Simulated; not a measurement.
# Co2Cl4, r2SCAN: a self-consistent calculation at fixed positions

Program: an electronic-structure code (development build), plane waves with its own PAW datasets. The cell is a known structure type with other elements put in, at an estimated volume. It was generated, and needn't be a real material.

## Input

Lengths are in Å, energies in eV and positions fractional. Keys for the starting density, mixing and convergence are left out.

```yaml
crystal:
  lattice:
    - [5.85349326, 0.0, 0.0]
    - [0.0, 5.85349326, 0.0]
    - [0.0, 0.0, 3.84780361]
  atoms:
    - { symbol: Co, position: [0.0, 0.0, 0.0], spin: 3.0 }
    - { symbol: Co, position: [0.5, 0.5, 0.5], spin: -3.0 }
    - { symbol: Cl, position: [0.304, 0.304, 0.0] }
    - { symbol: Cl, position: [0.696, 0.696, 0.0] }
    - { symbol: Cl, position: [0.804, 0.196, 0.5] }
    - { symbol: Cl, position: [0.196, 0.804, 0.5] }
kpoints:
  mp_grid: { grid: [3, 3, 5], shift: [0.0, 0.0, 0.0] }
magnetization:
  spin_polarized: true
scf:
  occupations: { method: fermi_dirac, width: 0.014 }
hamiltonian:
  pseudopotentials: { kind: paw }
  xc: r2scan
basis:
  ecutwfc: 500
```

## Result

- Free energy: -14602.8299 eV per cell, -2433.8050 eV per atom (its zero depends on the PAW datasets)
- Energy extrapolated to zero smearing: -14602.8299 eV per cell
- Valence electrons: 62
- k-points at the start of the run: 12
- Spin: collinear
- Total spin moment of the cell: about 0.0 μB

Electrons near each atom are the smooth valence density's integral over a sphere (radii in Å: Co 1.39, Cl 1.28). The spheres may overlap, only waves up to 11 Å⁻¹ are summed, and the values aren't ionic charges. The spin moments are the program's own, from other spheres that don't overlap.

| Atom | Electrons | Spin moment, μB |
|---|---|---|
| Co 1 | 15.85 | 2.63 |
| Co 2 | 15.85 | -2.63 |
| Cl 3 | 6.24 | -0.03 |
| Cl 4 | 6.24 | -0.03 |
| Cl 5 | 6.24 | 0.03 |
| Cl 6 | 6.24 | 0.03 |

Long-wave Fourier components of the smooth valence density, as its integral over the cell times exp(-iG·r), in electrons:

| h k l | d, Å | Re | Im |
|---|---|---|---|
| 1 1 0 | 4.139 | 30.1 | 0.00 |
| 1 -1 0 | 4.139 | 30.1 | 0.00 |
| 0 1 1 | 3.215 | 20.4 | 0.00 |
| 0 1 -1 | 3.215 | 20.4 | 0.00 |
| 1 0 1 | 3.215 | 20.4 | 0.00 |
| 1 0 -1 | 3.215 | 20.4 | 0.00 |
| 0 2 0 | 2.927 | 14.1 | 0.00 |
| 2 0 0 | 2.927 | 14.1 | 0.00 |
| 1 1 1 | 2.818 | -11.3 | 0.00 |
| 1 1 -1 | 2.818 | -11.3 | 0.00 |
| 1 -1 1 | 2.818 | 11.3 | 0.00 |
| 1 -1 -1 | 2.818 | 11.3 | 0.00 |
| 1 2 0 | 2.618 | 6.66 | 0.00 |
| 1 -2 0 | 2.618 | -6.66 | 0.00 |

This state isn't known to be the ground state.
